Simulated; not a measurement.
# F6PdCs2, r2SCAN: a self-consistent calculation at fixed positions

Program: an electronic-structure code (development build), plane waves with its own PAW datasets. The cell is strained, with displaced atoms. It was generated, and needn't be a real material.

## Input

Lengths are in Å, energies in eV and positions fractional. Keys for the starting density, mixing and convergence are left out.

```yaml
crystal:
  lattice:
    - [-0.214413, 4.542868, 4.343475]
    - [4.334973, -0.102029, 4.231091]
    - [4.364573, 4.460084, -0.131629]
  atoms:
    - { symbol: F, position: [0.798953, 0.189969, 0.225967] }
    - { symbol: F, position: [0.241288, 0.743758, 0.22031] }
    - { symbol: F, position: [0.202475, 0.750178, 0.790381] }
    - { symbol: F, position: [0.82553, 0.203017, 0.786621] }
    - { symbol: F, position: [0.185765, 0.226721, 0.777381] }
    - { symbol: F, position: [0.745677, 0.816097, 0.219849] }
    - { symbol: Pd, position: [0.006699, 0.002741, 0.979396] }
    - { symbol: Cs, position: [0.267755, 0.27851, 0.223245] }
    - { symbol: Cs, position: [0.729037, 0.751242, 0.742187] }
kpoints:
  mp_grid: { grid: [4, 4, 4], shift: [0.5, 0.0, 0.5] }
magnetization:
  spin_polarized: false
scf:
  occupations: { method: fermi_dirac }
  lower_state_search: "off"
hamiltonian:
  pseudopotentials: { kind: paw }
  xc: r2scan
basis:
  ecutwfc: 500
```

## Result

- Free energy: -23218.1309 eV per cell, -2579.7923 eV per atom (its zero depends on the PAW datasets)
- Energy extrapolated to zero smearing: -23218.1308 eV per cell
- Valence electrons: 78
- k-points at the start of the run: 32
- Spin: not polarised

Electrons near each atom are the smooth valence density's integral over a sphere (radii in Å: F 0.96, Pd 1.40, Cs 1.40). The spheres may overlap, only waves up to 11 Å⁻¹ are summed, and the values aren't ionic charges.

| Atom | Electrons |
|---|---|
| F 1 | 6.69 |
| F 2 | 6.66 |
| F 3 | 6.69 |
| F 4 | 6.86 |
| F 5 | 6.81 |
| F 6 | 6.70 |
| Pd 7 | 18.59 |
| Cs 8 | 6.71 |
| Cs 9 | 6.69 |

Long-wave Fourier components of the smooth valence density, as its integral over the cell times exp(-iG·r), in electrons:

| h k l | d, Å | Re | Im |
|---|---|---|---|
| 1 0 0 | 5.298 | 23.2 | -0.92 |
| 0 0 1 | 5.173 | 23.1 | 1.63 |
| 0 1 0 | 5.117 | 21.5 | 0.28 |
| 1 1 1 | 4.967 | 25.5 | 1.23 |
| 1 0 1 | 4.550 | 17.6 | 4.70 |
| 0 1 1 | 4.449 | 16.9 | 0.07 |
| 1 1 0 | 4.348 | 17.5 | 0.86 |
| 1 -1 0 | 3.248 | 9.84 | 10.1 |
| 1 0 -1 | 3.200 | 9.13 | -7.42 |
| 0 1 -1 | 3.153 | 8.48 | -0.90 |
| 2 1 1 | 3.134 | 10.4 | 1.43 |
| 1 1 2 | 3.117 | 8.66 | 4.21 |
| 1 2 1 | 3.027 | 8.64 | -1.59 |
| 2 0 1 | 2.768 | 11.0 | 4.27 |

This state isn't known to be the ground state.
